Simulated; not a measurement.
# Hg2Au4S8, PBE: a self-consistent calculation at fixed positions

Program: an electronic-structure code (development build), plane waves with its own PAW datasets. The cell is a known structure type with other elements put in, at an estimated volume. It was generated, and needn't be a real material.

## Input

Lengths are in Å, energies in eV and positions fractional. Keys for the starting density, mixing and convergence are left out.

```yaml
crystal:
  lattice:
    - [0.0, 7.23564, 0.0]
    - [7.23564, 0.0, 0.0]
    - [3.61782, 3.61782, -5.767963]
  atoms:
    - { symbol: Hg, position: [0.375, 0.125, 0.75] }
    - { symbol: Hg, position: [0.625, 0.875, 0.25] }
    - { symbol: Au, position: [0.5, 0.5, 0.0] }
    - { symbol: Au, position: [0.0, 0.5, 0.5] }
    - { symbol: Au, position: [0.0, 0.5, 0.0] }
    - { symbol: Au, position: [0.0, 0.0, 0.5] }
    - { symbol: S, position: [0.3447, 0.4758, 0.3436] }
    - { symbol: S, position: [0.9758, 0.3117, 0.8436] }
    - { symbol: S, position: [0.8117, 0.1806, 0.3436] }
    - { symbol: S, position: [0.6806, 0.8447, 0.8436] }
    - { symbol: S, position: [0.6553, 0.5242, 0.6564] }
    - { symbol: S, position: [0.0242, 0.6883, 0.1564] }
    - { symbol: S, position: [0.1883, 0.8194, 0.6564] }
    - { symbol: S, position: [0.3194, 0.1553, 0.1564] }
kpoints:
  mp_grid: { grid: [3, 3, 3], shift: [0.0, 0.0, 0.0] }
magnetization:
  spin_polarized: false
scf:
  occupations: { method: fermi_dirac }
  lower_state_search: "off"
hamiltonian:
  pseudopotentials: { kind: paw }
  xc: pbe
basis:
  ecutwfc: 420
```

## Result

- Free energy: -87438.3208 eV per cell, -6245.5943 eV per atom (its zero depends on the PAW datasets)
- Energy extrapolated to zero smearing: -87438.2983 eV per cell
- Valence electrons: 164
- k-points at the start of the run: 6
- Spin: not polarised

Electrons near each atom are the smooth valence density's integral over a sphere (radii in Å: Hg 1.40, Au 1.40, S 1.32). The spheres may overlap, only waves up to 11 Å⁻¹ are summed, and the values aren't ionic charges.

| Atom | Electrons |
|---|---|
| Hg 1 | 18.30 |
| Hg 2 | 18.30 |
| Au 3 | 18.32 |
| Au 4 | 18.32 |
| Au 5 | 18.32 |
| Au 6 | 18.32 |
| S 7 | 5.50 |
| S 8 | 5.50 |
| S 9 | 5.50 |
| S 10 | 5.50 |
| S 11 | 5.50 |
| S 12 | 5.50 |
| S 13 | 5.50 |
| S 14 | 5.50 |

Long-wave Fourier components of the smooth valence density, as its integral over the cell times exp(-iG·r), in electrons:

| h k l | d, Å | Re | Im |
|---|---|---|---|
| 0 1 0 | 6.130 | -12.1 | 0.00 |
| 0 1 1 | 6.130 | -12.1 | 0.00 |
| 1 0 0 | 6.130 | 12.1 | 0.00 |
| 1 0 1 | 6.130 | -12.1 | 0.00 |
| 1 1 0 | 3.828 | -28.0 | 0.00 |
| 1 1 2 | 3.828 | 28.0 | 0.00 |
| 1 -1 1 | 3.828 | 28.0 | 0.00 |
| 1 -1 -1 | 3.828 | -28.0 | 0.00 |
| 0 2 1 | 3.618 | 11.5 | 0.00 |
| 2 0 1 | 3.618 | -11.5 | 0.00 |
| 0 1 2 | 3.396 | -37.3 | 0.00 |
| 0 1 -1 | 3.396 | -37.3 | 0.00 |
| 1 0 2 | 3.396 | 37.3 | 0.00 |
| 1 0 -1 | 3.396 | -37.3 | 0.00 |

This state isn't known to be the ground state.
